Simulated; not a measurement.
# YH2, Hartree-Fock: a self-consistent calculation at fixed positions

Program: an electronic-structure code (development build), plane waves with its own PAW datasets. The cell is a known structure type with other elements put in, at an estimated volume. It was generated, and needn't be a real material.

## Input

Lengths are in Å, energies in eV and positions fractional. Keys for the starting density, mixing and convergence are left out.

```yaml
crystal:
  lattice:
    - [0.0, 2.590864, 2.590864]
    - [2.590864, 0.0, 2.590864]
    - [2.590864, 2.590864, 0.0]
  atoms:
    - { symbol: "Y", position: [0.0, 0.0, 0.0] }
    - { symbol: H, position: [0.25, 0.25, 0.25] }
    - { symbol: H, position: [0.75, 0.75, 0.75] }
kpoints:
  mp_grid: { grid: [4, 4, 4], shift: [0, 0, 0] }
magnetization:
  spin_polarized: false
scf:
  occupations: { method: fermi_dirac, width: 0.0132 }
hamiltonian:
  pseudopotentials: { kind: paw }
  xc: hf
basis:
  ecutwfc: 420
```

## Result

The hybrid ran on the mesh above. Its free energy and density were then corrected to a 6×6×6 mesh, by adding the change that a PBE run showed between the two meshes.

- Free energy: -3837.5445 eV per cell, -1279.1815 eV per atom (its zero depends on the PAW datasets)
- Valence electrons: 13
- k-points at the start of the run: 8
- Spin: not polarised

Electrons near each atom are the smooth valence density's integral over a sphere (radii in Å: Y 1.40, H 0.66). The spheres may overlap, only waves up to 11 Å⁻¹ are summed, and the values aren't ionic charges.

| Atom | Electrons |
|---|---|
| Y 1 | 8.75 |
| H 2 | 0.74 |
| H 3 | 0.74 |

Long-wave Fourier components of the smooth valence density, as its integral over the cell times exp(-iG·r), in electrons:

| h k l | d, Å | Re | Im |
|---|---|---|---|
| 0 0 1 | 2.992 | 5.10 | 0.00 |
| 0 1 0 | 2.992 | 5.10 | 0.00 |
| 1 0 0 | 2.992 | 5.10 | 0.00 |
| 1 1 1 | 2.992 | 5.10 | 0.00 |
| 0 1 1 | 2.591 | 2.93 | 0.00 |
| 1 0 1 | 2.591 | 2.93 | 0.00 |
| 1 1 0 | 2.591 | 2.93 | 0.00 |
| 0 1 -1 | 1.832 | 3.27 | 0.00 |
| 1 0 -1 | 1.832 | 3.27 | 0.00 |
| 1 1 2 | 1.832 | 3.27 | 0.00 |
| 1 -1 0 | 1.832 | 3.27 | 0.00 |
| 1 2 1 | 1.832 | 3.27 | 0.00 |
| 2 1 1 | 1.832 | 3.27 | 0.00 |
| 0 1 2 | 1.562 | 1.46 | 0.00 |

This state isn't known to be the ground state.
